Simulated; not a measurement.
# Cu2C2O6, PBE: a self-consistent calculation at fixed positions

Program: an electronic-structure code (development build), plane waves with its own PAW datasets. The cell is strained, with displaced atoms. It was generated, and needn't be a real material.

## Input

Lengths are in Å, energies in eV and positions fractional. Keys for the starting density, mixing and convergence are left out.

```yaml
crystal:
  lattice:
    - [4.843216, 0.068902, -0.012734]
    - [-2.361937, 4.116667, 0.056315]
    - [-0.05348, -2.705356, 5.219895]
  atoms:
    - { symbol: Cu, position: [0.036585, 0.039524, 0.005377] }
    - { symbol: Cu, position: [0.496722, 0.011593, 0.502433] }
    - { symbol: C, position: [0.224096, 0.486892, 0.748877] }
    - { symbol: C, position: [0.773467, 0.50476, 0.240824] }
    - { symbol: O, position: [0.507735, 0.456942, 0.723189] }
    - { symbol: O, position: [0.222634, 0.774023, 0.746827] }
    - { symbol: O, position: [0.954688, 0.174285, 0.735103] }
    - { symbol: O, position: [0.434943, 0.481667, 0.252431] }
    - { symbol: O, position: [0.759233, 0.254187, 0.276295] }
    - { symbol: O, position: [0.005914, 0.809356, 0.257214] }
kpoints:
  mp_grid: { grid: [5, 5, 4], shift: [0.0, 0.5, 0.5] }
magnetization:
  spin_polarized: false
scf:
  occupations: { method: gaussian, width: 0.0919 }
  lower_state_search: "off"
hamiltonian:
  pseudopotentials: { kind: paw }
  xc: pbe
basis:
  ecutwfc: 420
```

## Result

- Free energy: -17149.1707 eV per cell, -1714.9171 eV per atom (its zero depends on the PAW datasets)
- Energy extrapolated to zero smearing: -17149.1546 eV per cell
- Valence electrons: 82
- k-points at the start of the run: 50
- Spin: not polarised

Electrons near each atom are the smooth valence density's integral over a sphere (radii in Å: Cu 1.40, C 1.06, O 0.95). The spheres may overlap, only waves up to 11 Å⁻¹ are summed, and the values aren't ionic charges.

| Atom | Electrons |
|---|---|
| Cu 1 | 18.52 |
| Cu 2 | 18.36 |
| C 3 | 4.76 |
| C 4 | 5.26 |
| O 5 | 5.69 |
| O 6 | 5.77 |
| O 7 | 5.77 |
| O 8 | 5.60 |
| O 9 | 5.94 |
| O 10 | 5.87 |

Long-wave Fourier components of the smooth valence density, as its integral over the cell times exp(-iG·r), in electrons:

| h k l | d, Å | Re | Im |
|---|---|---|---|
| 0 0 1 | 5.252 | -2.63 | -0.34 |
| 1 0 0 | 4.097 | 1.71 | -4.48 |
| 1 -1 0 | 4.012 | 2.06 | -2.58 |
| 0 1 -1 | 3.989 | -0.09 | -2.91 |
| 1 0 -1 | 3.719 | 20.4 | -3.24 |
| 0 1 0 | 3.708 | 20.9 | -6.84 |
| 1 -1 1 | 3.633 | 21.4 | 0.30 |
| 1 0 1 | 2.895 | 37.0 | -4.22 |
| 1 -1 -1 | 2.875 | 36.0 | 2.62 |
| 0 1 -2 | 2.823 | 35.4 | -3.06 |
| 0 0 2 | 2.626 | 0.19 | -2.00 |
| 0 1 1 | 2.539 | 0.03 | -0.40 |
| 1 0 -2 | 2.519 | -0.95 | -3.15 |
| 1 -1 2 | 2.485 | -1.02 | -2.64 |

This state isn't known to be the ground state.
